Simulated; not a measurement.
# F2YbCo2, PBE: a self-consistent calculation at fixed positions

Program: an electronic-structure code (development build), plane waves with its own PAW datasets. The cell is a known structure type with other elements put in, then strained and with its atoms displaced. It was generated, and needn't be a real material.

## Input

Lengths are in Å, energies in eV and positions fractional. Keys for the starting density, mixing and convergence are left out.

```yaml
crystal:
  lattice:
    - [-0.008833, 3.71824, 0.041385]
    - [3.726146, -0.008833, -0.010958]
    - [1.872232, 1.80343, -4.633786]
  atoms:
    - { symbol: F, position: [0.362827, 0.414953, 0.265692] }
    - { symbol: F, position: [0.625065, 0.668094, 0.7556] }
    - { symbol: Yb, position: [0.988063, 0.024797, 0.004664] }
    - { symbol: Co, position: [0.73442, 0.240461, 0.48292] }
    - { symbol: Co, position: [0.26972, 0.787502, 0.495654] }
kpoints:
  mp_grid: { grid: [5, 5, 4], shift: [0.5, 0.0, 0.5] }
magnetization:
  spin_polarized: false
scf:
  occupations: { method: fermi_dirac }
  lower_state_search: "off"
hamiltonian:
  pseudopotentials: { kind: paw }
  xc: pbe
basis:
  ecutwfc: 420
```

## Result

- Free energy: -25660.4317 eV per cell, -5132.0863 eV per atom (its zero depends on the PAW datasets)
- Energy extrapolated to zero smearing: -25660.2286 eV per cell
- Valence electrons: 72
- k-points at the start of the run: 50
- Spin: not polarised

Electrons near each atom are the smooth valence density's integral over a sphere (radii in Å: F 0.96, Yb 1.40, Co 1.39). The spheres may overlap, only waves up to 11 Å⁻¹ are summed, and the values aren't ionic charges.

| Atom | Electrons |
|---|---|
| F 1 | 6.71 |
| F 2 | 6.70 |
| Yb 3 | 22.09 |
| Co 4 | 16.74 |
| Co 5 | 16.67 |

Long-wave Fourier components of the smooth valence density, as its integral over the cell times exp(-iG·r), in electrons:

| h k l | d, Å | Re | Im |
|---|---|---|---|
| 0 0 1 | 4.648 | -10.1 | -2.55 |
| 1 0 0 | 3.478 | 6.96 | 1.11 |
| 0 1 1 | 3.466 | 4.88 | -0.67 |
| 0 1 0 | 3.452 | 13.8 | -1.00 |
| 1 0 1 | 3.426 | 13.6 | 1.24 |
| 1 -1 0 | 2.638 | 0.98 | 4.68 |
| 1 1 1 | 2.626 | 2.29 | -3.77 |
| 1 0 -1 | 2.407 | 22.5 | 2.09 |
| 0 1 2 | 2.389 | 25.0 | -5.33 |
| 0 1 -1 | 2.376 | 18.1 | -2.60 |
| 1 0 2 | 2.355 | 16.2 | -0.91 |
| 0 0 2 | 2.324 | 25.8 | 3.30 |
| 1 -1 -1 | 2.314 | 34.3 | 3.48 |
| 1 1 0 | 2.297 | 33.9 | -3.15 |

This state isn't known to be the ground state.
